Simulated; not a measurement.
# Bi4Pr2Au2, PBE: a self-consistent calculation at fixed positions

Program: an electronic-structure code (development build), plane waves with its own PAW datasets. The cell matches entry 1561801 of the Crystallography Open Database, at 1.042 times its volume per atom.

## Input

Lengths are in Å, energies in eV and positions fractional. Keys for the starting density, mixing and convergence are left out.

```yaml
crystal:
  lattice:
    - [4.685119, 0.0, 0.0]
    - [0.0, 4.685119, 0.0]
    - [0.0, 0.0, 10.000112]
  atoms:
    - { symbol: Bi, position: [0.25, 0.25, 0.81824] }
    - { symbol: Bi, position: [0.75, 0.75, 0.18176] }
    - { symbol: Pr, position: [0.75, 0.75, 0.7625] }
    - { symbol: Pr, position: [0.25, 0.25, 0.2375] }
    - { symbol: Bi, position: [0.75, 0.25, 0.5] }
    - { symbol: Bi, position: [0.25, 0.75, 0.5] }
    - { symbol: Au, position: [0.75, 0.25, 0.0] }
    - { symbol: Au, position: [0.25, 0.75, 0.0] }
kpoints:
  mp_grid: { grid: [4, 4, 2], shift: [0.5, 0.5, 0.5] }
magnetization:
  spin_polarized: false
scf:
  occupations: { method: fermi_dirac }
  lower_state_search: "off"
hamiltonian:
  pseudopotentials: { kind: paw }
  xc: pbe
basis:
  ecutwfc: 420
```

## Result

- Free energy: -89757.7067 eV per cell, -11219.7133 eV per atom (its zero depends on the PAW datasets)
- Energy extrapolated to zero smearing: -89757.2681 eV per cell
- Valence electrons: 124
- k-points at the start of the run: 3
- Spin: not polarised

Electrons near each atom are the smooth valence density's integral over a sphere (radii in Å: Bi 1.40, Pr 1.40, Au 1.40). The spheres may overlap, only waves up to 11 Å⁻¹ are summed, and the values aren't ionic charges.

| Atom | Electrons |
|---|---|
| Bi 1 | 12.90 |
| Bi 2 | 12.90 |
| Pr 3 | 10.38 |
| Pr 4 | 10.38 |
| Bi 5 | 12.85 |
| Bi 6 | 12.85 |
| Au 7 | 17.84 |
| Au 8 | 17.84 |

Long-wave Fourier components of the smooth valence density, as its integral over the cell times exp(-iG·r), in electrons:

| h k l | d, Å | Re | Im |
|---|---|---|---|
| 0 0 1 | 10.000 | 21.7 | 0.00 |
| 0 0 2 | 5.000 | 21.5 | 0.00 |
| 0 1 1 | 4.243 | 2.99 | 0.00 |
| 0 1 -1 | 4.243 | -2.99 | 0.00 |
| 1 0 1 | 4.243 | 2.99 | 0.00 |
| 1 0 -1 | 4.243 | -2.99 | 0.00 |
| 0 1 2 | 3.419 | 11.5 | 0.00 |
| 0 1 -2 | 3.419 | -11.5 | 0.00 |
| 1 0 2 | 3.419 | 11.5 | 0.00 |
| 1 0 -2 | 3.419 | -11.5 | 0.00 |
| 0 0 3 | 3.333 | -11.8 | 0.00 |
| 1 1 0 | 3.313 | 12.9 | 0.00 |
| 1 -1 0 | 3.313 | -12.9 | 0.00 |
| 1 1 2 | 2.762 | 55.0 | 0.00 |

This state isn't known to be the ground state.
